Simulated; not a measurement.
# Ba3Pt3Ge9, PBE: a self-consistent calculation at fixed positions

Program: an electronic-structure code (development build), plane waves with its own PAW datasets. The cell is a slab in vacuum. It was generated, and needn't be a real material.

## Input

Lengths are in Å, energies in eV and positions fractional. Keys for the starting density, mixing and convergence are left out.

```yaml
crystal:
  lattice:
    - [6.298593, 0.0, 0.0]
    - [-0.015966, 5.966006, 0.0]
    - [0.0, 0.0, 23.78992763]
  atoms:
    - { symbol: Ba, position: [0.779232, 0.126773, 0.37721412] }
    - { symbol: Ba, position: [0.282398, 0.424172, 0.49531416] }
    - { symbol: Ba, position: [0.781345, 0.714529, 0.61058567] }
    - { symbol: Pt, position: [0.268769, 0.915713, 0.4182705] }
    - { symbol: Pt, position: [0.771336, 0.189375, 0.52498467] }
    - { symbol: Pt, position: [0.285601, 0.50216, 0.64270593] }
    - { symbol: Ge, position: [0.286758, 0.26128, 0.35729407] }
    - { symbol: Ge, position: [0.770918, 0.551175, 0.4711924] }
    - { symbol: Ge, position: [0.280884, 0.836281, 0.58700406] }
    - { symbol: Ge, position: [0.021137, 0.62959, 0.38091079] }
    - { symbol: Ge, position: [0.522337, 0.917615, 0.49528428] }
    - { symbol: Ge, position: [0.017719, 0.20055, 0.60874331] }
    - { symbol: Ge, position: [0.523382, 0.617687, 0.38283533] }
    - { symbol: Ge, position: [0.040481, 0.916358, 0.49539634] }
    - { symbol: Ge, position: [0.539894, 0.187567, 0.605081] }
kpoints:
  mp_grid: { grid: [3, 3, 1], shift: [0.5, 0.5, 0.0] }
magnetization:
  spin_polarized: false
scf:
  occupations: { method: fermi_dirac }
  lower_state_search: "off"
hamiltonian:
  pseudopotentials: { kind: paw }
  xc: pbe
efield:
  axis: 3
  dipole_correction: true
  amplitude: -0.17
basis:
  ecutwfc: 420
```

## Result

- Free energy: -94077.4413 eV per cell, -6271.8294 eV per atom (its zero depends on the PAW datasets)
- Energy extrapolated to zero smearing: -94077.3228 eV per cell
- Valence electrons: 210
- k-points at the start of the run: 5
- Spin: not polarised

Electrons near each atom are the smooth valence density's integral over a sphere (radii in Å: Ba 1.40, Pt 1.40, Ge 1.40). The spheres may overlap, only waves up to 11 Å⁻¹ are summed, and the values aren't ionic charges.

| Atom | Electrons |
|---|---|
| Ba 1 | 7.37 |
| Ba 2 | 7.46 |
| Ba 3 | 7.40 |
| Pt 4 | 17.26 |
| Pt 5 | 17.29 |
| Pt 6 | 16.93 |
| Ge 7 | 12.83 |
| Ge 8 | 13.01 |
| Ge 9 | 13.07 |
| Ge 10 | 12.87 |
| Ge 11 | 13.21 |
| Ge 12 | 12.87 |
| Ge 13 | 12.91 |
| Ge 14 | 13.21 |
| Ge 15 | 12.99 |

Long-wave Fourier components of the smooth valence density, as its integral over the cell times exp(-iG·r), in electrons:

| h k l | d, Å | Re | Im |
|---|---|---|---|
| 0 0 1 | 23.790 | -173 | -1.25 |
| 0 0 2 | 11.895 | 84.4 | 1.39 |
| 0 0 3 | 7.930 | 3.61 | -0.31 |
| 1 0 0 | 6.299 | -5.64 | -20.2 |
| 1 0 1 | 6.089 | 3.92 | 9.74 |
| 1 0 -1 | 6.089 | 3.49 | 10.7 |
| 0 1 0 | 5.966 | 6.65 | 0.76 |
| 0 0 4 | 5.947 | -47.0 | -0.87 |
| 0 1 1 | 5.787 | -1.97 | -2.52 |
| 0 1 -1 | 5.787 | -22.2 | -3.97 |
| 1 0 2 | 5.566 | 2.26 | 12.9 |
| 1 0 -2 | 5.566 | -0.89 | 11.9 |
| 0 1 2 | 5.333 | 3.62 | 3.33 |
| 0 1 -2 | 5.333 | 42.5 | 12.6 |

This state isn't known to be the ground state.
